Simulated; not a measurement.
# Cs2I6Pt, LDA: a self-consistent calculation at fixed positions

Program: an electronic-structure code (development build), plane waves with its own PAW datasets. The cell is a known structure type with other elements put in, at an estimated volume, with no exact symmetry. It was generated, and needn't be a real material.

## Input

Lengths are in Å, energies in eV and positions fractional. Keys for the starting density, mixing and convergence are left out.

```yaml
crystal:
  lattice:
    - [0.00855162, 5.76142059, 5.68387116]
    - [5.6330668, -0.00348507, 5.69590785]
    - [5.65009253, 5.79048401, -0.0205108]
  atoms:
    - { symbol: Cs, position: [0.218889, 0.242551, 0.244983] }
    - { symbol: Cs, position: [0.705817, 0.776001, 0.763757] }
    - { symbol: I, position: [0.26188, 0.157024, 0.762186] }
    - { symbol: I, position: [0.73127, 0.729119, 0.285096] }
    - { symbol: I, position: [0.783343, 0.204025, 0.251777] }
    - { symbol: I, position: [0.210927, 0.735433, 0.743847] }
    - { symbol: I, position: [0.265359, 0.72143, 0.258824] }
    - { symbol: I, position: [0.71991, 0.240675, 0.783407] }
    - { symbol: Pt, position: [0.980135, 0.988736, 0.024298] }
kpoints:
  mp_grid: { grid: [3, 3, 3], shift: [0.5, 0.0, 0.0] }
magnetization:
  spin_polarized: true
scf:
  occupations: { method: fermi_dirac }
hamiltonian:
  pseudopotentials: { kind: paw }
  xc: lda
basis:
  ecutwfc: 420
```

## Result

- Free energy: -67396.0519 eV per cell, -7488.4502 eV per atom (its zero depends on the PAW datasets)
- Energy extrapolated to zero smearing: -67396.0077 eV per cell
- Valence electrons: 138
- k-points at the start of the run: 14
- Spin: collinear, with every site's spin moment under 0.01 μB

Electrons near each atom are the smooth valence density's integral over a sphere (radii in Å: Cs 1.40, I 1.40, Pt 1.40). The spheres may overlap, only waves up to 11 Å⁻¹ are summed, and the values aren't ionic charges.

| Atom | Electrons |
|---|---|
| Cs 1 | 6.66 |
| Cs 2 | 6.68 |
| I 3 | 15.10 |
| I 4 | 15.03 |
| I 5 | 15.14 |
| I 6 | 15.01 |
| I 7 | 15.00 |
| I 8 | 15.01 |
| Pt 9 | 16.82 |

Long-wave Fourier components of the smooth valence density, as the integral over the cell of the density times exp(-iG·r), in electrons:

| h k l | d, Å | Re | Im |
|---|---|---|---|
| 0 0 1 | 6.612 | 16.1 | -2.43 |
| 0 1 0 | 6.586 | 24.8 | 3.84 |
| 1 1 1 | 6.581 | 15.6 | 0.84 |
| 1 0 0 | 6.568 | 15.0 | 1.69 |
| 1 0 1 | 5.778 | 30.8 | -3.36 |
| 1 1 0 | 5.700 | 32.3 | 0.78 |
| 0 1 1 | 5.637 | 30.1 | -0.71 |
| 0 1 -1 | 4.069 | 0.97 | -11.2 |
| 2 1 1 | 4.046 | -4.47 | 3.13 |
| 1 1 2 | 4.044 | -2.41 | -1.65 |
| 1 -1 0 | 4.026 | -3.22 | 1.52 |
| 1 0 -1 | 4.011 | -3.07 | 6.12 |
| 1 2 1 | 4.005 | 5.08 | -16.4 |
| 1 0 2 | 3.482 | 3.92 | -2.23 |

This state isn't known to be the ground state.
